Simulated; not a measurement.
# KCrF6Cs, a composed functional: a self-consistent calculation at fixed positions

Program: an electronic-structure code (development build), plane waves with its own PAW datasets. The cell is a crystal's, with a point defect. It was generated, and needn't be a real material.

## Input

Lengths are in Å, energies in eV and positions fractional. Keys for the starting density, mixing and convergence are left out.

```yaml
crystal:
  lattice:
    - [0.038758, 4.551118, 4.466358]
    - [4.625483, -0.044018, 4.549134]
    - [4.564014, 4.572424, 0.017451]
  atoms:
    - { symbol: K, position: [0.486464, 0.502858, 0.523769] }
    - { symbol: Cr, position: [0.00077, 0.95663, 0.011662] }
    - { symbol: F, position: [0.773201, 0.235393, 0.204641] }
    - { symbol: F, position: [0.20291, 0.813374, 0.195305] }
    - { symbol: F, position: [0.215207, 0.793733, 0.767984] }
    - { symbol: F, position: [0.781365, 0.192226, 0.790827] }
    - { symbol: F, position: [0.211676, 0.234622, 0.793356] }
    - { symbol: F, position: [0.787849, 0.791888, 0.231769] }
    - { symbol: Cs, position: [0.228653, 0.318225, 0.221331] }
kpoints:
  mp_grid: { grid: [4, 4, 4], shift: [0.5, 0.5, 0.5] }
magnetization:
  spin_polarized: false
scf:
  occupations: { method: fermi_dirac, width: 0.0417 }
  lower_state_search: "off"
hamiltonian:
  pseudopotentials: { kind: paw }
  xc: { exchange: r2scan, correlation: pbe }
basis:
  ecutwfc: 500
```

## Result

- Free energy: -15474.5558 eV per cell, -1719.3951 eV per atom (its zero depends on the PAW datasets)
- Energy extrapolated to zero smearing: -15474.4969 eV per cell
- Valence electrons: 74
- k-points at the start of the run: 32
- Spin: not polarised

Electrons near each atom are the smooth valence density's integral over a sphere (radii in Å: K 1.40, Cr 1.40, F 0.96, Cs 1.40). The spheres may overlap, only waves up to 11 Å⁻¹ are summed, and the values aren't ionic charges.

| Atom | Electrons |
|---|---|
| K 1 | 7.87 |
| Cr 2 | 14.32 |
| F 3 | 6.67 |
| F 4 | 6.73 |
| F 5 | 6.73 |
| F 6 | 6.69 |
| F 7 | 6.69 |
| F 8 | 6.77 |
| Cs 9 | 6.70 |

Long-wave Fourier components of the smooth valence density, as its integral over the cell times exp(-iG·r), in electrons:

| h k l | d, Å | Re | Im |
|---|---|---|---|
| 0 1 0 | 5.329 | 11.2 | -3.07 |
| 1 1 1 | 5.261 | 12.7 | 8.31 |
| 0 0 1 | 5.234 | 14.7 | -5.31 |
| 1 0 0 | 5.200 | 14.0 | -6.25 |
| 1 0 1 | 4.583 | 27.2 | -3.39 |
| 0 1 1 | 4.574 | 25.6 | 0.72 |
| 1 1 0 | 4.498 | 26.0 | 5.53 |
| 1 -1 0 | 3.245 | 8.84 | -1.16 |
| 1 2 1 | 3.243 | 7.07 | 5.74 |
| 0 1 -1 | 3.233 | 8.80 | 0.47 |
| 1 1 2 | 3.230 | 8.60 | -5.04 |
| 2 1 1 | 3.188 | 8.98 | 2.93 |
| 1 0 -1 | 3.172 | 8.34 | 1.49 |
| 0 2 1 | 2.779 | 5.27 | 6.92 |

This state isn't known to be the ground state.
